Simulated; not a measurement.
# PBr3, PBE: a self-consistent calculation at fixed positions

Program: an electronic-structure code (development build), plane waves with its own PAW datasets. The system is an isolated atom, molecule or cluster in a periodic box.

## Input

Lengths are in Å, energies in eV and positions fractional. Keys for the starting density, mixing and convergence are left out.

```yaml
crystal:
  lattice:
    - [11.584695, 0.0, 0.0]
    - [0.0, 10.996717, 0.0]
    - [0.0, 0.0, 11.100685]
  atoms:
    - { symbol: P, position: [0.450078768, 0.565348781, 0.579170312] }
    - { symbol: Br, position: [0.484981055, 0.614768844, 0.38162312] }
    - { symbol: Br, position: [0.634321155, 0.496226962, 0.61837688] }
    - { symbol: Br, position: [0.365678845, 0.385231156, 0.546043084] }
kpoints:
  mp_grid: { grid: [1, 1, 1], shift: [0.0, 0.0, 0.0] }
magnetization:
  spin_polarized: false
scf:
  occupations: { method: fermi_dirac, width: 0.017 }
  lower_state_search: "off"
hamiltonian:
  pseudopotentials: { kind: paw }
  xc: pbe
basis:
  ecutwfc: 420
```

## Result

- Free energy: -9106.6164 eV per cell, -2276.6541 eV per atom (its zero depends on the PAW datasets)
- Energy extrapolated to zero smearing: -9106.6164 eV per cell
- Valence electrons: 26
- k-points at the start of the run: 1
- Spin: not polarised

Electrons near each atom are the smooth valence density's integral over a sphere (radii in Å: P 1.39, Br 1.40). The spheres may overlap, only waves up to 11 Å⁻¹ are summed, and the values aren't ionic charges.

| Atom | Electrons |
|---|---|
| P 1 | 4.44 |
| Br 2 | 6.06 |
| Br 3 | 6.05 |
| Br 4 | 6.09 |

Long-wave Fourier components of the smooth valence density, as its integral over the cell times exp(-iG·r), in electrons:

| h k l | d, Å | Re | Im |
|---|---|---|---|
| 1 0 0 | 11.585 | -19.7 | -1.98 |
| 0 0 1 | 11.101 | -19.9 | 3.99 |
| 0 1 0 | 10.997 | -20.5 | 1.64 |
| 1 0 1 | 8.015 | 13.4 | 0.86 |
| 1 0 -1 | 8.015 | 16.6 | 4.23 |
| 1 1 0 | 7.976 | 13.4 | -2.33 |
| 1 -1 0 | 7.976 | 17.5 | 3.26 |
| 0 1 1 | 7.812 | 18.9 | -4.62 |
| 0 1 -1 | 7.812 | 12.5 | 3.66 |
| 1 1 1 | 6.477 | -10.6 | 1.70 |
| 1 1 -1 | 6.477 | -8.84 | -0.91 |
| 1 -1 1 | 6.477 | -9.25 | 0.12 |
| 1 -1 -1 | 6.477 | -18.1 | -5.66 |
| 2 0 0 | 5.792 | 7.03 | 3.06 |

This state isn't known to be the ground state.
